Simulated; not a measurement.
# Te4CdAl2, a composed functional: a self-consistent calculation at fixed positions

Program: an electronic-structure code (development build), plane waves with its own PAW datasets. The cell is strained, with displaced atoms. It was generated, and needn't be a real material.

## Input

Lengths are in Å, energies in eV and positions fractional. Keys for the starting density, mixing and convergence are left out.

```yaml
crystal:
  lattice:
    - [0.092075, 5.973107, -0.06181]
    - [6.007421, 0.092075, 0.130912]
    - [2.916788, 3.095367, -6.274597]
  atoms:
    - { symbol: Te, position: [0.37554, 0.365088, 0.762685] }
    - { symbol: Te, position: [0.620422, 0.113398, 0.255051] }
    - { symbol: Te, position: [0.878042, 0.877332, 0.749921] }
    - { symbol: Te, position: [0.110673, 0.622943, 0.245542] }
    - { symbol: Cd, position: [0.004711, 0.99542, 0.000202] }
    - { symbol: Al, position: [0.742474, 0.243166, 0.503353] }
    - { symbol: Al, position: [0.497631, 0.494854, 0.001183] }
kpoints:
  mp_grid: { grid: [4, 3, 3], shift: [0.5, 0.5, 0.5] }
magnetization:
  spin_polarized: false
scf:
  occupations: { method: fermi_dirac, width: 0.1355 }
  lower_state_search: "off"
hamiltonian:
  pseudopotentials: { kind: paw }
  xc: { exchange: r2scan, correlation: pbesol }
basis:
  ecutwfc: 500
```

## Result

- Free energy: -37382.8725 eV per cell, -5340.4104 eV per atom (its zero depends on the PAW datasets)
- Energy extrapolated to zero smearing: -37382.8724 eV per cell
- Valence electrons: 90
- k-points at the start of the run: 18
- Spin: not polarised

Electrons near each atom are the smooth valence density's integral over a sphere (radii in Å: Te 1.40, Cd 1.40, Al 1.40). The spheres may overlap, only waves up to 11 Å⁻¹ are summed, and the values aren't ionic charges.

| Atom | Electrons |
|---|---|
| Te 1 | 14.30 |
| Te 2 | 14.26 |
| Te 3 | 14.23 |
| Te 4 | 14.28 |
| Cd 5 | 19.01 |
| Al 6 | 2.01 |
| Al 7 | 1.99 |

Long-wave Fourier components of the smooth valence density, as the integral over the cell of the density times exp(-iG·r), in electrons:

| h k l | d, Å | Re | Im |
|---|---|---|---|
| 0 0 1 | 6.304 | 19.0 | -0.03 |
| 0 1 0 | 5.512 | 17.1 | -1.30 |
| 1 0 1 | 5.441 | 16.3 | -3.80 |
| 1 0 0 | 5.352 | 16.2 | 1.50 |
| 0 1 1 | 5.330 | 15.6 | 1.98 |
| 1 1 1 | 4.300 | 15.8 | 2.99 |
| 1 -1 0 | 4.168 | 15.8 | -2.17 |
| 1 1 0 | 3.579 | 14.1 | 43.3 |
| 1 -1 1 | 3.551 | 17.7 | 42.0 |
| 1 1 2 | 3.527 | 17.0 | -42.7 |
| 0 1 -1 | 3.515 | 11.9 | 0.62 |
| 1 0 2 | 3.471 | 13.7 | -2.49 |
| 1 -1 -1 | 3.407 | 16.4 | -42.6 |
| 1 0 -1 | 3.402 | 13.2 | -1.68 |

This state isn't known to be the ground state.
